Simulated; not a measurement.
# Se4Li4HoRb, r2SCAN: a self-consistent calculation at fixed positions

Program: an electronic-structure code (development build), plane waves with its own PAW datasets. The cell is a stack of two films. It was generated, and needn't be a real material.

## Input

Lengths are in Å, energies in eV and positions fractional. Keys for the starting density, mixing and convergence are left out.

```yaml
crystal:
  lattice:
    - [4.244763, 0.00111, -0.003965]
    - [2.121419, -3.691617, -0.013429]
    - [-0.014748, 0.04917, 15.804521]
  atoms:
    - { symbol: Se, position: [0.462543, 0.195278, 0.12487] }
    - { symbol: Se, position: [0.149914, 0.829609, 0.346339] }
    - { symbol: Li, position: [0.112892, 0.859402, 0.172711] }
    - { symbol: Li, position: [0.806478, 0.54221, 0.39208] }
    - { symbol: Li, position: [0.816935, 0.508985, 0.051682] }
    - { symbol: Li, position: [0.487426, 0.156419, 0.276264] }
    - { symbol: Se, position: [0.074887, 0.63468, 0.520069] }
    - { symbol: Se, position: [0.409163, 0.951493, 0.818087] }
    - { symbol: Ho, position: [0.040374, 0.628981, 0.920088] }
    - { symbol: Rb, position: [0.682553, 0.308923, 0.672549] }
kpoints:
  mp_grid: { grid: [5, 5, 2], shift: [0.0, 0.0, 0.5] }
magnetization:
  spin_polarized: false
scf:
  occupations: { method: fermi_dirac }
  lower_state_search: standard
hamiltonian:
  pseudopotentials: { kind: paw }
  xc: r2scan
basis:
  ecutwfc: 500
```

## Result

- Free energy: -37349.0533 eV per cell, -3734.9053 eV per atom (its zero depends on the PAW datasets)
- Energy extrapolated to zero smearing: -37348.7825 eV per cell
- Valence electrons: 106
- k-points at the start of the run: 25
- Spin: not polarised

Electrons near each atom are the smooth valence density's integral over a sphere (radii in Å: Se 1.40, Li 1.40, Ho 1.40, Rb 1.40). The spheres may overlap, only waves up to 11 Å⁻¹ are summed, and the values aren't ionic charges.

| Atom | Electrons |
|---|---|
| Se 1 | 15.12 |
| Se 2 | 15.07 |
| Li 3 | 2.75 |
| Li 4 | 2.84 |
| Li 5 | 2.70 |
| Li 6 | 2.77 |
| Se 7 | 14.81 |
| Se 8 | 15.10 |
| Ho 9 | 18.88 |
| Rb 10 | 7.47 |

Long-wave Fourier components of the smooth valence density, as its integral over the cell times exp(-iG·r), in electrons:

| h k l | d, Å | Re | Im |
|---|---|---|---|
| 0 0 1 | 15.804 | 8.31 | 1.57 |
| 0 0 2 | 7.902 | 4.10 | 16.2 |
| 0 0 3 | 5.268 | -14.0 | 3.08 |
| 0 0 4 | 3.951 | -22.1 | -8.40 |
| 0 1 0 | 3.692 | -0.28 | 18.7 |
| 1 0 0 | 3.681 | 9.39 | -21.8 |
| 1 1 0 | 3.679 | -9.11 | 26.3 |
| 0 1 -1 | 3.600 | 8.89 | -4.02 |
| 0 1 1 | 3.590 | -0.67 | -14.3 |
| 1 1 -1 | 3.587 | -28.6 | 12.9 |
| 1 0 1 | 3.586 | -17.6 | 0.05 |
| 1 0 -1 | 3.584 | -7.04 | 0.84 |
| 1 1 1 | 3.580 | -10.1 | -9.41 |
| 0 1 -2 | 3.353 | 7.48 | 8.20 |

This state isn't known to be the ground state.
